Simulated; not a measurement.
# Er2, PBE: a self-consistent calculation at fixed positions

Program: an electronic-structure code (development build), plane waves with its own PAW datasets. The cell is a known structure type with other elements put in, at an estimated volume. It was generated, and needn't be a real material.

## Input

Lengths are in Å, energies in eV and positions fractional. Keys for the starting density, mixing and convergence are left out.

```yaml
crystal:
  lattice:
    - [1.775203, 3.074737, 0.0]
    - [-1.775203, 3.074737, 0.0]
    - [0.0, 0.0, 5.639731]
  atoms:
    - { symbol: Er, position: [0.33333, 0.33334, 0.25] }
    - { symbol: Er, position: [0.66666, 0.66667, 0.75] }
kpoints:
  mp_grid: { grid: [6, 6, 3], shift: [0.0, 0.0, 0.0] }
magnetization:
  spin_polarized: false
scf:
  occupations: { method: fermi_dirac, width: 0.0267 }
  lower_state_search: "off"
hamiltonian:
  pseudopotentials: { kind: paw }
  xc: pbe
basis:
  ecutwfc: 420
```

## Result

- Free energy: -24171.6260 eV per cell, -12085.8130 eV per atom (its zero depends on the PAW datasets)
- Energy extrapolated to zero smearing: -24171.5412 eV per cell
- Valence electrons: 44
- k-points at the start of the run: 14
- Spin: not polarised

Electrons near each atom are the smooth valence density's integral over a sphere (radii in Å: Er 1.40). The spheres may overlap, only waves up to 11 Å⁻¹ are summed, and the values aren't ionic charges.

| Atom | Electrons |
|---|---|
| Er 1 | 20.04 |
| Er 2 | 20.04 |

Long-wave Fourier components of the smooth valence density, as its integral over the cell times exp(-iG·r), in electrons:

| h k l | d, Å | Re | Im |
|---|---|---|---|
| 1 1 0 | 3.075 | -14.7 | 0.00 |
| 0 1 0 | 3.075 | -14.7 | 0.00 |
| 1 0 0 | 3.075 | -14.7 | 0.00 |
| 0 0 2 | 2.820 | -27.9 | 0.00 |
| 1 1 1 | 2.700 | 23.5 | 0.00 |
| 1 1 -1 | 2.700 | -23.5 | 0.00 |
| 0 1 1 | 2.700 | -23.5 | 0.00 |
| 0 1 -1 | 2.700 | 23.5 | 0.00 |
| 1 0 1 | 2.700 | -23.5 | 0.00 |
| 1 0 -1 | 2.700 | 23.5 | 0.00 |
| 0 1 2 | 2.078 | 10.8 | 0.00 |
| 0 1 -2 | 2.078 | 10.8 | 0.00 |
| 1 0 2 | 2.078 | 10.8 | 0.00 |
| 1 0 -2 | 2.078 | 10.8 | 0.00 |

This state isn't known to be the ground state.
